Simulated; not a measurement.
# Fe4C4O12, PBE +U: a self-consistent calculation at fixed positions

Program: an electronic-structure code (development build), plane waves with its own PAW datasets. The cell matches entry 9016640 of the Crystallography Open Database, at 1.020 times its volume per atom.

## Input

Lengths are in Å, energies in eV and positions fractional. Keys for the starting density, mixing and convergence are left out.

```yaml
crystal:
  lattice:
    - [4.70752472, 2.71788074, 10.27547139]
    - [-2.35376236, 1.35894037, 5.1377357]
    - [0.0, -2.71789081, 5.1377357]
  atoms:
    - { symbol: Fe, position: [0.0, 0.0, 0.0], spin: 4.0 }
    - { symbol: Fe, position: [0.5, 0.0, 0.0], spin: 4.0 }
    - { symbol: Fe, position: [0.25, 0.5, 0.5], spin: -4.0 }
    - { symbol: Fe, position: [0.75, 0.5, 0.5], spin: -4.0 }
    - { symbol: C, position: [0.125, 0.25, 0.25] }
    - { symbol: C, position: [0.625, 0.25, 0.25] }
    - { symbol: C, position: [0.375, 0.75, 0.75] }
    - { symbol: C, position: [0.875, 0.75, 0.75] }
    - { symbol: O, position: [0.26205, 0.9759, 0.25] }
    - { symbol: O, position: [0.76205, 0.9759, 0.25] }
    - { symbol: O, position: [0.125, 0.5241, 0.9759] }
    - { symbol: O, position: [0.625, 0.5241, 0.9759] }
    - { symbol: O, position: [0.48795, 0.25, 0.5241] }
    - { symbol: O, position: [0.98795, 0.25, 0.5241] }
    - { symbol: O, position: [0.23795, 0.0241, 0.75] }
    - { symbol: O, position: [0.73795, 0.0241, 0.75] }
    - { symbol: O, position: [0.375, 0.4759, 0.0241] }
    - { symbol: O, position: [0.875, 0.4759, 0.0241] }
    - { symbol: O, position: [0.01205, 0.75, 0.4759] }
    - { symbol: O, position: [0.51205, 0.75, 0.4759] }
kpoints:
  mp_grid: { grid: [3, 5, 5], shift: [0.0, 0.0, 0.0] }
magnetization:
  spin_polarized: true
scf:
  occupations: { method: cold, width: 0.0875 }
hamiltonian:
  pseudopotentials: { kind: paw }
  xc: pbe
  hubbard:
    projectors: all-electron-ortho-atomic
    sites: [{ species: Fe, l: d, u_eff: 4.27 }]
basis:
  ecutwfc: 420
```

## Result

- Free energy: -25726.0999 eV per cell, -1286.3050 eV per atom (its zero depends on the PAW datasets)
- Energy extrapolated to zero smearing: -25726.0999 eV per cell
- Valence electrons: 152
- k-points at the start of the run: 38
- Spin: collinear
- Total spin moment of the cell: about 0.0 μB

Electrons near each atom are the smooth valence density's integral over a sphere (radii in Å: Fe 1.40, C 1.06, O 0.95). The spheres may overlap, only waves up to 11 Å⁻¹ are summed, and the values aren't ionic charges. The spin moments are the program's own, from other spheres that don't overlap.

| Atom | Electrons | Spin moment, μB |
|---|---|---|
| Fe 1 | 15.23 | 3.49 |
| Fe 2 | 15.23 | 3.49 |
| Fe 3 | 15.23 | -3.49 |
| Fe 4 | 15.23 | -3.49 |
| C 5 | 5.91 | 0.00 |
| C 6 | 5.91 | 0.00 |
| C 7 | 5.91 | 0.00 |
| C 8 | 5.91 | 0.00 |
| O 9 | 5.98 | 0.00 |
| O 10 | 5.98 | 0.00 |
| O 11 | 5.98 | 0.00 |
| O 12 | 5.98 | 0.00 |
| O 13 | 5.98 | 0.00 |
| O 14 | 5.98 | 0.00 |
| O 15 | 5.98 | 0.00 |
| O 16 | 5.98 | 0.00 |
| O 17 | 5.98 | 0.00 |
| O 18 | 5.98 | 0.00 |
| O 19 | 5.98 | 0.00 |
| O 20 | 5.98 | 0.00 |

Long-wave Fourier components of the smooth valence density, as its integral over the cell times exp(-iG·r), in electrons:

| h k l | d, Å | Re | Im |
|---|---|---|---|
| 0 1 0 | 3.941 | 0.06 | 0.00 |
| 0 0 1 | 3.941 | -0.06 | 0.00 |
| 0 1 1 | 3.604 | 25.9 | 0.00 |
| 2 0 1 | 3.604 | 26.0 | 0.00 |
| 2 1 0 | 3.604 | 26.0 | 0.00 |
| 2 1 2 | 2.800 | 62.7 | 0.00 |
| 2 2 1 | 2.800 | 62.7 | 0.00 |
| 4 1 1 | 2.800 | 62.7 | 0.00 |
| 4 2 2 | 2.569 | -13.2 | 0.00 |
| 4 1 2 | 2.459 | -0.35 | 0.00 |
| 4 2 1 | 2.459 | 0.35 | 0.00 |
| 2 -1 0 | 2.354 | 25.8 | 0.00 |
| 0 1 -1 | 2.354 | 25.9 | 0.00 |
| 2 0 -1 | 2.354 | 25.8 | 0.00 |

This state isn't known to be the ground state.
